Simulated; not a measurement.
# BeAs, PBE: a self-consistent calculation at fixed positions

Program: an electronic-structure code (development build), plane waves with its own PAW datasets. The cell is a known structure type with other elements put in, then strained and with its atoms displaced. It was generated, and needn't be a real material.

## Input

Lengths are in Å, energies in eV and positions fractional. Keys for the starting density, mixing and convergence are left out.

```yaml
crystal:
  lattice:
    - [0.012437, 2.963279, 2.913645]
    - [2.843475, 0.061567, 2.864514]
    - [2.842953, 2.913628, 0.062088]
  atoms:
    - { symbol: Be, position: [0.132624, 0.173701, 0.386935] }
    - { symbol: As, position: [0.957743, 0.995557, 0.987331] }
kpoints:
  mp_grid: { grid: [5, 6, 6], shift: [0.5, 0.0, 0.5] }
magnetization:
  spin_polarized: false
scf:
  occupations: { method: gaussian, width: 0.0273 }
  lower_state_search: "off"
hamiltonian:
  pseudopotentials: { kind: paw }
  xc: pbe
basis:
  ecutwfc: 420
```

## Result

- Free energy: -4947.5471 eV per cell, -2473.7736 eV per atom (its zero depends on the PAW datasets)
- Energy extrapolated to zero smearing: -4947.5467 eV per cell
- Valence electrons: 17
- k-points at the start of the run: 90
- Spin: not polarised

Electrons near each atom are the smooth valence density's integral over a sphere (radii in Å: Be 1.31, As 1.40). The spheres may overlap, only waves up to 11 Å⁻¹ are summed, and the values aren't ionic charges.

| Atom | Electrons |
|---|---|
| Be 1 | 1.80 |
| As 2 | 13.95 |

Long-wave Fourier components of the smooth valence density, as its integral over the cell times exp(-iG·r), in electrons:

| h k l | d, Å | Re | Im |
|---|---|---|---|
| 1 1 1 | 3.362 | 9.80 | 4.52 |
| 1 0 0 | 3.343 | 10.8 | 2.34 |
| 0 1 0 | 3.269 | 10.9 | -0.25 |
| 0 0 1 | 3.268 | 10.0 | 0.52 |
| 1 0 1 | 2.906 | 8.79 | 3.41 |
| 1 1 0 | 2.856 | 9.18 | 2.39 |
| 0 1 1 | 2.837 | 9.23 | 1.23 |
| 2 1 1 | 2.078 | 6.04 | 4.54 |
| 1 1 2 | 2.034 | 6.30 | 3.07 |
| 1 -1 0 | 2.026 | 7.24 | 1.76 |
| 1 2 1 | 2.017 | 6.75 | 2.90 |
| 1 0 -1 | 2.008 | 6.91 | 1.30 |
| 0 1 -1 | 1.999 | 6.97 | -0.38 |
| 2 1 2 | 1.767 | 4.55 | 4.16 |

This state isn't known to be the ground state.
